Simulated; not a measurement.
# Tb2Ag2, PBE: a self-consistent calculation at fixed positions

Program: an electronic-structure code (development build), plane waves with its own PAW datasets. The cell matches entry 1509555 of the Crystallography Open Database, at 0.968 times its volume per atom.

## Input

Lengths are in Å, energies in eV and positions fractional. Keys for the starting density, mixing and convergence are left out.

```yaml
crystal:
  lattice:
    - [3.5732126, 0.0, 3.58706226]
    - [0.0, 3.5732126, 0.0]
    - [3.5732126, 0.0, -3.58706226]
  atoms:
    - { symbol: Tb, position: [0.0, 0.5, 0.5], spin: 6.0 }
    - { symbol: Tb, position: [0.5, 0.5, 0.0], spin: -6.0 }
    - { symbol: Ag, position: [0.0, 0.0, 0.0], spin: 0.0 }
    - { symbol: Ag, position: [0.5, 0.0, 0.5], spin: 0.0 }
kpoints:
  mp_grid: { grid: [4, 5, 4], shift: [0.0, 0.0, 0.0] }
magnetization:
  spin_polarized: true
scf:
  occupations: { method: methfessel_paxton, width: 0.1804 }
hamiltonian:
  pseudopotentials: { kind: paw }
  xc: pbe
basis:
  ecutwfc: 420
```

## Result

- Free energy: -35069.6985 eV per cell, -8767.4246 eV per atom (its zero depends on the PAW datasets)
- Energy extrapolated to zero smearing: -35069.7075 eV per cell
- Valence electrons: 76
- k-points at the start of the run: 42 (the crystal's symmetry wasn't imposed)
- Spin: collinear
- Total spin moment of the cell: about 0.0 μB

Electrons near each atom are the smooth valence density's integral over a sphere (radii in Å: Tb 1.40, Ag 1.40). The spheres may overlap, only waves up to 11 Å⁻¹ are summed, and the values aren't ionic charges. The spin moments are the program's own, from other spheres that don't overlap.

| Atom | Electrons | Spin moment, μB |
|---|---|---|
| Tb 1 | 16.77 | 5.85 |
| Tb 2 | 16.77 | -5.85 |
| Ag 3 | 18.19 | 0.00 |
| Ag 4 | 18.19 | 0.00 |

Long-wave Fourier components of the smooth valence density, as the integral over the cell of the density times exp(-iG·r), in electrons:

| h k l | d, Å | Re | Im |
|---|---|---|---|
| 1 0 -1 | 3.587 | 2.30 | 0.00 |
| 0 1 0 | 3.573 | 2.27 | 0.00 |
| 1 0 1 | 3.573 | 2.30 | 0.00 |
| 0 0 2 | 2.531 | 41.8 | 0.00 |
| 1 1 -1 | 2.531 | 41.7 | 0.00 |
| 1 -1 -1 | 2.531 | 41.7 | 0.00 |
| 2 0 0 | 2.531 | 41.7 | 0.00 |
| 1 1 1 | 2.527 | 41.7 | 0.00 |
| 1 -1 1 | 2.527 | 41.7 | 0.00 |
| 0 1 2 | 2.066 | 1.14 | 0.00 |
| 0 1 -2 | 2.066 | 1.14 | 0.00 |
| 2 1 0 | 2.066 | 1.11 | 0.00 |
| 2 -1 0 | 2.066 | 1.11 | 0.00 |
| 2 0 -2 | 1.794 | 27.1 | 0.00 |

This state isn't known to be the ground state. An open f shell has many self-consistent states, and a run often ends in a higher one.
